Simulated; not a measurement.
# Zr4, r2SCAN: a self-consistent calculation at fixed positions

Program: an electronic-structure code (development build), plane waves with its own PAW datasets. The cell is a known structure type with other elements put in, then strained and with its atoms displaced. It was generated, and needn't be a real material.

## Input

Lengths are in Å, energies in eV and positions fractional. Keys for the starting density, mixing and convergence are left out.

```yaml
crystal:
  lattice:
    - [4.269992, 0.001885, -0.01031]
    - [0.001885, 4.268237, 0.008211]
    - [-0.01031, 0.008211, 4.274178]
  atoms:
    - { symbol: Zr, position: [0.987126, 0.545269, 0.540089] }
    - { symbol: Zr, position: [0.488306, 0.03005, 0.519673] }
    - { symbol: Zr, position: [0.508181, 0.527612, 0.980747] }
    - { symbol: Zr, position: [0.003261, 0.994993, 0.995063] }
kpoints:
  mp_grid: { grid: [4, 4, 4], shift: [0.5, 0.5, 0.0] }
magnetization:
  spin_polarized: false
scf:
  occupations: { method: fermi_dirac }
  lower_state_search: "off"
hamiltonian:
  pseudopotentials: { kind: paw }
  xc: r2scan
basis:
  ecutwfc: 500
```

## Result

- Free energy: -16778.5000 eV per cell, -4194.6250 eV per atom (its zero depends on the PAW datasets)
- Energy extrapolated to zero smearing: -16778.4250 eV per cell
- Valence electrons: 48
- k-points at the start of the run: 32
- Spin: not polarised

Electrons near each atom are the smooth valence density's integral over a sphere (radii in Å: Zr 1.40). The spheres may overlap, only waves up to 11 Å⁻¹ are summed, and the values aren't ionic charges.

| Atom | Electrons |
|---|---|
| Zr 1 | 10.42 |
| Zr 2 | 10.37 |
| Zr 3 | 10.40 |
| Zr 4 | 10.40 |

Long-wave Fourier components of the smooth valence density, as its integral over the cell times exp(-iG·r), in electrons:

| h k l | d, Å | Re | Im |
|---|---|---|---|
| 0 0 1 | 4.274 | 0.27 | 4.42 |
| 1 0 0 | 4.270 | 0.01 | 0.32 |
| 0 1 0 | 4.268 | 0.30 | 2.51 |
| 1 0 -1 | 3.028 | 0.29 | -0.06 |
| 0 1 1 | 3.026 | -0.54 | -0.53 |
| 1 1 0 | 3.020 | 0.01 | 0.62 |
| 1 -1 0 | 3.017 | 0.54 | -3.25 |
| 0 1 -1 | 3.014 | 0.26 | 1.92 |
| 1 0 1 | 3.014 | 0.09 | 0.36 |
| 1 -1 -1 | 2.472 | 17.0 | 3.97 |
| 1 1 -1 | 2.467 | 17.9 | -1.37 |
| 1 1 1 | 2.466 | 17.5 | -3.34 |
| 1 -1 1 | 2.458 | 17.8 | 2.12 |
| 0 0 2 | 2.137 | 13.7 | -1.53 |

This state isn't known to be the ground state.
